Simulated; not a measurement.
# P2Ni2Eu, PBE: a self-consistent calculation at fixed positions

Program: an electronic-structure code (development build), plane waves with its own PAW datasets. The cell is strained, with displaced atoms. It was generated, and needn't be a real material.

## Input

Lengths are in Å, energies in eV and positions fractional. Keys for the starting density, mixing and convergence are left out.

```yaml
crystal:
  lattice:
    - [0.033626, 3.950262, 0.03379]
    - [4.167373, 0.033626, 0.057198]
    - [2.031733, 1.95132, -4.912189]
  atoms:
    - { symbol: P, position: [0.382896, 0.376293, 0.245361] }
    - { symbol: P, position: [0.650995, 0.613159, 0.74476] }
    - { symbol: Ni, position: [0.753024, 0.256691, 0.500283] }
    - { symbol: Ni, position: [0.253598, 0.736613, 0.495699] }
    - { symbol: Eu, position: [0.981766, 0.001613, 0.011648] }
kpoints:
  mp_grid: { grid: [5, 5, 4], shift: [0.5, 0.0, 0.5] }
magnetization:
  spin_polarized: true
scf:
  occupations: { method: fermi_dirac }
hamiltonian:
  pseudopotentials: { kind: paw }
  xc: pbe
basis:
  ecutwfc: 420
```

## Result

- Free energy: -21961.6057 eV per cell, -4392.3211 eV per atom (its zero depends on the PAW datasets)
- Energy extrapolated to zero smearing: -21961.5229 eV per cell
- Valence electrons: 63
- k-points at the start of the run: 50
- Spin: collinear
- Total spin moment of the cell: about 6.6 μB

Electrons near each atom are the smooth valence density's integral over a sphere (radii in Å: P 1.39, Ni 1.38, Eu 1.40). The spheres may overlap, only waves up to 11 Å⁻¹ are summed, and the values aren't ionic charges. The spin moments are the program's own, from other spheres that don't overlap.

| Atom | Electrons | Spin moment, μB |
|---|---|---|
| P 1 | 4.72 | -0.02 |
| P 2 | 4.73 | -0.02 |
| Ni 3 | 17.77 | -0.04 |
| Ni 4 | 17.78 | -0.04 |
| Eu 5 | 14.82 | 6.57 |

Long-wave Fourier components of the smooth valence density, as the integral over the cell of the density times exp(-iG·r), in electrons:

| h k l | d, Å | Re | Im |
|---|---|---|---|
| 0 0 1 | 4.956 | -18.9 | -1.39 |
| 0 1 0 | 3.878 | 5.85 | -0.30 |
| 0 1 1 | 3.803 | 10.3 | -1.13 |
| 1 0 0 | 3.690 | 7.91 | 1.67 |
| 1 0 1 | 3.648 | 7.20 | 0.76 |
| 1 1 1 | 2.890 | -14.1 | -0.20 |
| 1 -1 0 | 2.843 | -14.3 | 1.81 |
| 0 1 -1 | 2.624 | 11.4 | 0.55 |
| 1 0 -1 | 2.555 | 10.2 | 1.29 |
| 0 1 2 | 2.555 | 7.53 | -1.23 |
| 1 1 0 | 2.531 | 32.9 | 0.87 |
| 1 0 2 | 2.514 | 10.2 | -0.32 |
| 0 0 2 | 2.478 | 30.2 | -0.69 |
| 1 -1 1 | 2.474 | 32.6 | -0.32 |

This state isn't known to be the ground state.
